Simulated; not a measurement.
# Y2Ge2Al2, a composed functional: a self-consistent calculation at fixed positions

Program: an electronic-structure code (development build), plane waves with its own PAW datasets. The cell is a slab in vacuum. It was generated, and needn't be a real material.

## Input

Lengths are in Å, energies in eV and positions fractional. Keys for the starting density, mixing and convergence are left out.

```yaml
crystal:
  lattice:
    - [8.208128, 0.0, 0.0]
    - [-0.962711, -4.134764, 0.0]
    - [0.0, 0.0, 19.48785744]
  atoms:
    - { symbol: "Y", position: [0.671234, 0.778413, 0.43616904] }
    - { symbol: "Y", position: [0.078028, 0.426623, 0.48042547] }
    - { symbol: Ge, position: [0.445256, 0.638376, 0.54842403] }
    - { symbol: Ge, position: [0.887139, 0.84378, 0.56383096] }
    - { symbol: Al, position: [0.654667, 0.270722, 0.55183908] }
    - { symbol: Al, position: [0.37628, 0.073081, 0.45853044] }
kpoints:
  mp_grid: { grid: [3, 4, 1], shift: [0.5, 0.0, 0.0] }
magnetization:
  spin_polarized: false
scf:
  occupations: { method: methfessel_paxton, width: 0.02 }
  lower_state_search: "off"
hamiltonian:
  pseudopotentials: { kind: paw }
  xc: { exchange: { b88: 0.27, slater: 0.73 }, correlation: pbesol }
efield:
  axis: 3
  dipole_correction: true
basis:
  ecutwfc: 420
```

## Result

- Free energy: -16965.9695 eV per cell, -2827.6616 eV per atom (its zero depends on the PAW datasets)
- Energy extrapolated to zero smearing: -16965.9697 eV per cell
- Valence electrons: 56
- k-points at the start of the run: 7
- Spin: not polarised

Electrons near each atom are the smooth valence density's integral over a sphere (radii in Å: Y 1.40, Ge 1.40, Al 1.40). The spheres may overlap, only waves up to 11 Å⁻¹ are summed, and the values aren't ionic charges.

| Atom | Electrons |
|---|---|
| Y 1 | 8.84 |
| Y 2 | 8.73 |
| Ge 3 | 12.88 |
| Ge 4 | 12.74 |
| Al 5 | 1.90 |
| Al 6 | 1.90 |

Long-wave Fourier components of the smooth valence density, as its integral over the cell times exp(-iG·r), in electrons:

| h k l | d, Å | Re | Im |
|---|---|---|---|
| 0 0 1 | 19.488 | -52.0 | 4.30 |
| 0 0 2 | 9.744 | 41.4 | -8.02 |
| 1 0 0 | 7.994 | -1.58 | 8.22 |
| 1 0 1 | 7.396 | 0.99 | -6.05 |
| 1 0 -1 | 7.396 | 1.69 | -7.99 |
| 0 0 3 | 6.496 | -26.9 | 10.5 |
| 1 0 2 | 6.180 | -0.08 | 2.48 |
| 1 0 -2 | 6.180 | -1.32 | 5.16 |
| 1 0 3 | 5.041 | -0.88 | 1.17 |
| 1 0 -3 | 5.041 | 0.61 | -0.33 |
| 0 0 4 | 4.872 | 12.0 | -11.5 |
| 1 0 4 | 4.160 | 1.70 | -3.78 |
| 1 0 -4 | 4.160 | 0.24 | -5.34 |
| 0 1 0 | 4.135 | -4.94 | 20.1 |

This state isn't known to be the ground state.
